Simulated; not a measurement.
# Ni2Cl3, r2SCAN: a self-consistent calculation at fixed positions

Program: an electronic-structure code (development build), plane waves with its own PAW datasets. The cell is a crystal's, with a point defect. It was generated, and needn't be a real material.

## Input

Lengths are in Å, energies in eV and positions fractional. Keys for the starting density, mixing and convergence are left out.

```yaml
crystal:
  lattice:
    - [5.341169, 3.100136, -0.037683]
    - [-1.702982, 2.966063, 0.103495]
    - [1.664483, 1.162687, 5.535367]
  atoms:
    - { symbol: Ni, position: [0.005005, 0.947196, 0.992871] }
    - { symbol: Ni, position: [0.460732, 0.564104, 0.02667] }
    - { symbol: Cl, position: [0.227079, 0.482532, 0.771129] }
    - { symbol: Cl, position: [0.244512, 0.035094, 0.245488] }
    - { symbol: Cl, position: [0.757763, 0.513687, 0.204968] }
kpoints:
  mp_grid: { grid: [3, 5, 3], shift: [0.5, 0.0, 0.5] }
magnetization:
  spin_polarized: false
scf:
  occupations: { method: fermi_dirac }
  lower_state_search: "off"
hamiltonian:
  pseudopotentials: { kind: paw }
  xc: r2scan
basis:
  ecutwfc: 500
```

## Result

- Free energy: -14942.8143 eV per cell, -2988.5629 eV per atom (its zero depends on the PAW datasets)
- Energy extrapolated to zero smearing: -14942.6747 eV per cell
- Valence electrons: 57
- k-points at the start of the run: 23
- Spin: not polarised

Electrons near each atom are the smooth valence density's integral over a sphere (radii in Å: Ni 1.38, Cl 1.28). The spheres may overlap, only waves up to 11 Å⁻¹ are summed, and the values aren't ionic charges.

| Atom | Electrons |
|---|---|
| Ni 1 | 17.58 |
| Ni 2 | 17.35 |
| Cl 3 | 6.27 |
| Cl 4 | 6.29 |
| Cl 5 | 6.28 |

Long-wave Fourier components of the smooth valence density, as its integral over the cell times exp(-iG·r), in electrons:

| h k l | d, Å | Re | Im |
|---|---|---|---|
| 1 0 0 | 5.813 | 1.82 | -10.3 |
| 0 0 1 | 5.540 | 34.8 | -7.58 |
| 1 0 1 | 4.926 | 5.31 | -0.05 |
| 1 0 -1 | 3.468 | -2.54 | -6.74 |
| 0 1 0 | 3.415 | -3.76 | 9.34 |
| 2 0 1 | 3.029 | 26.0 | 7.64 |
| 0 1 1 | 2.990 | -0.22 | 8.82 |
| 1 -1 0 | 2.966 | 24.2 | 0.04 |
| 1 1 0 | 2.924 | 24.1 | -1.46 |
| 1 0 2 | 2.911 | 1.77 | 5.74 |
| 2 0 0 | 2.906 | 15.3 | 4.72 |
| 1 1 1 | 2.861 | 15.4 | -0.07 |
| 0 1 -1 | 2.831 | -1.34 | 10.0 |
| 0 0 2 | 2.770 | 16.8 | -4.25 |

This state isn't known to be the ground state.
